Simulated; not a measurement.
# S8Na4As4, r2SCAN: a self-consistent calculation at fixed positions

Program: an electronic-structure code (development build), plane waves with its own PAW datasets. The cell matches entry 2107325 of the Crystallography Open Database, at 1.036 times its volume per atom.

## Input

Lengths are in Å, energies in eV and positions fractional. Keys for the starting density, mixing and convergence are left out.

```yaml
crystal:
  lattice:
    - [7.96748957, 0.0, 0.0]
    - [0.0, 11.42651147, 0.0]
    - [-3.77038446, 0.0, 4.18889778]
  atoms:
    - { symbol: S, position: [0.5922, 0.1242, 0.8169] }
    - { symbol: S, position: [0.4078, 0.6242, 0.6831] }
    - { symbol: S, position: [0.4078, 0.8758, 0.1831] }
    - { symbol: S, position: [0.5922, 0.3758, 0.3169] }
    - { symbol: Na, position: [0.5095, 0.1246, 0.2408] }
    - { symbol: Na, position: [0.4905, 0.6246, 0.2592] }
    - { symbol: Na, position: [0.4905, 0.8754, 0.7592] }
    - { symbol: Na, position: [0.5095, 0.3754, 0.7408] }
    - { symbol: S, position: [0.0232, 0.1607, 0.6535] }
    - { symbol: S, position: [0.9768, 0.6607, 0.8465] }
    - { symbol: S, position: [0.9768, 0.8393, 0.3465] }
    - { symbol: S, position: [0.0232, 0.3393, 0.1535] }
    - { symbol: As, position: [0.9606, 0.1416, 0.1827] }
    - { symbol: As, position: [0.0394, 0.6416, 0.3173] }
    - { symbol: As, position: [0.0394, 0.8584, 0.8173] }
    - { symbol: As, position: [0.9606, 0.3584, 0.6827] }
kpoints:
  mp_grid: { grid: [3, 2, 4], shift: [0.5, 0.5, 0.5] }
magnetization:
  spin_polarized: false
scf:
  occupations: { method: fermi_dirac }
  lower_state_search: "off"
hamiltonian:
  pseudopotentials: { kind: paw }
  xc: r2scan
basis:
  ecutwfc: 500
```

## Result

- Free energy: -32670.7190 eV per cell, -2041.9199 eV per atom (its zero depends on the PAW datasets)
- Energy extrapolated to zero smearing: -32670.7190 eV per cell
- Valence electrons: 144
- k-points at the start of the run: 6
- Spin: not polarised

Electrons near each atom are the smooth valence density's integral over a sphere (radii in Å: S 1.32, Na 1.40, As 1.40). The spheres may overlap, only waves up to 11 Å⁻¹ are summed, and the values aren't ionic charges.

| Atom | Electrons |
|---|---|
| S 1 | 5.38 |
| S 2 | 5.38 |
| S 3 | 5.38 |
| S 4 | 5.38 |
| Na 5 | 8.23 |
| Na 6 | 8.23 |
| Na 7 | 8.23 |
| Na 8 | 8.23 |
| S 9 | 5.32 |
| S 10 | 5.32 |
| S 11 | 5.32 |
| S 12 | 5.32 |
| As 13 | 14.06 |
| As 14 | 14.06 |
| As 15 | 14.06 |
| As 16 | 14.06 |

Long-wave Fourier components of the smooth valence density, as the integral over the cell of the density times exp(-iG·r), in electrons:

| h k l | d, Å | Re | Im |
|---|---|---|---|
| 1 0 0 | 5.922 | 21.4 | 0.00 |
| 0 2 0 | 5.713 | -18.7 | 0.00 |
| 1 1 0 | 5.258 | 16.0 | 0.00 |
| 1 -1 0 | 5.258 | -16.0 | 0.00 |
| 1 1 -1 | 5.049 | -1.44 | 0.00 |
| 1 -1 -1 | 5.049 | -1.44 | 0.00 |
| 1 2 0 | 4.112 | -16.2 | 0.00 |
| 1 -2 0 | 4.112 | -16.2 | 0.00 |
| 1 2 -1 | 4.010 | 20.6 | 0.00 |
| 1 -2 -1 | 4.010 | -20.6 | 0.00 |
| 0 1 1 | 3.933 | 13.1 | 0.00 |
| 0 1 -1 | 3.933 | 13.1 | 0.00 |
| 2 1 -1 | 3.757 | -11.1 | 0.00 |
| 2 -1 -1 | 3.757 | -11.1 | 0.00 |

This state isn't known to be the ground state.
